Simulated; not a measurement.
# Nb3P4O4, a composed functional: a self-consistent calculation at fixed positions

Program: an electronic-structure code (development build), plane waves with its own PAW datasets. The cell is a crystal's, with a point defect. It was generated, and needn't be a real material.

## Input

Lengths are in Å, energies in eV and positions fractional. Keys for the starting density, mixing and convergence are left out.

```yaml
crystal:
  lattice:
    - [3.135707, 0.002748, 4.23416]
    - [3.151958, 0.019722, -4.245984]
    - [1.595391, 5.421027, -2.133661]
  atoms:
    - { symbol: Nb, position: [0.260056, 0.601056, 0.288734] }
    - { symbol: Nb, position: [0.732496, 0.365124, 0.764939] }
    - { symbol: Nb, position: [0.253447, 0.863978, 0.747926] }
    - { symbol: P, position: [0.367819, 0.111334, 0.010671] }
    - { symbol: P, position: [0.849788, 0.642931, 0.982174] }
    - { symbol: P, position: [0.135488, 0.377855, 0.991596] }
    - { symbol: P, position: [0.601696, 0.862612, 0.010006] }
    - { symbol: O, position: [0.491413, 0.301187, 0.427973] }
    - { symbol: O, position: [0.005143, 0.794593, 0.41733] }
    - { symbol: O, position: [0.034056, 0.212775, 0.555793] }
    - { symbol: O, position: [0.488007, 0.703295, 0.565] }
kpoints:
  mp_grid: { grid: [4, 4, 4], shift: [0.0, 0.0, 0.0] }
magnetization:
  spin_polarized: false
scf:
  occupations: { method: fermi_dirac }
  lower_state_search: "off"
hamiltonian:
  pseudopotentials: { kind: paw }
  xc: { exchange: r2scan, correlation: pbe }
total_charge: -2
basis:
  ecutwfc: 500
```

## Result

- Free energy: -18975.6523 eV per cell, -1725.0593 eV per atom (its zero depends on the PAW datasets)
- Energy extrapolated to zero smearing: -18975.5902 eV per cell
- Valence electrons: 85
- k-points at the start of the run: 36
- Spin: not polarised

Electrons near each atom are the smooth valence density's integral over a sphere (radii in Å: Nb 1.40, P 1.39, O 0.95). The spheres may overlap, only waves up to 11 Å⁻¹ are summed, and the values aren't ionic charges.

| Atom | Electrons |
|---|---|
| Nb 1 | 11.93 |
| Nb 2 | 11.86 |
| Nb 3 | 11.99 |
| P 4 | 5.88 |
| P 5 | 5.52 |
| P 6 | 5.63 |
| P 7 | 6.09 |
| O 8 | 5.69 |
| O 9 | 5.62 |
| O 10 | 5.68 |
| O 11 | 5.71 |

Long-wave Fourier components of the smooth valence density, as its integral over the cell times exp(-iG·r), in electrons:

| h k l | d, Å | Re | Im |
|---|---|---|---|
| 0 0 1 | 5.411 | -7.11 | 9.60 |
| 1 0 0 | 5.042 | -2.83 | -12.3 |
| 0 1 1 | 4.598 | 7.12 | 5.41 |
| 0 1 0 | 4.569 | -7.84 | 6.34 |
| 1 -1 -1 | 3.953 | -15.9 | 5.47 |
| 1 -1 0 | 3.942 | -10.3 | -4.61 |
| 1 0 1 | 3.695 | -8.12 | 3.50 |
| 1 0 -1 | 3.682 | 7.09 | 4.85 |
| 1 1 1 | 3.025 | 9.01 | 3.88 |
| 1 1 0 | 3.013 | 12.0 | -3.85 |
| 0 1 2 | 2.949 | 3.64 | -7.89 |
| 0 1 -1 | 2.926 | -2.50 | -5.34 |
| 1 -1 -2 | 2.753 | 4.42 | 7.18 |
| 1 -1 1 | 2.742 | 2.22 | -7.68 |

This state isn't known to be the ground state.
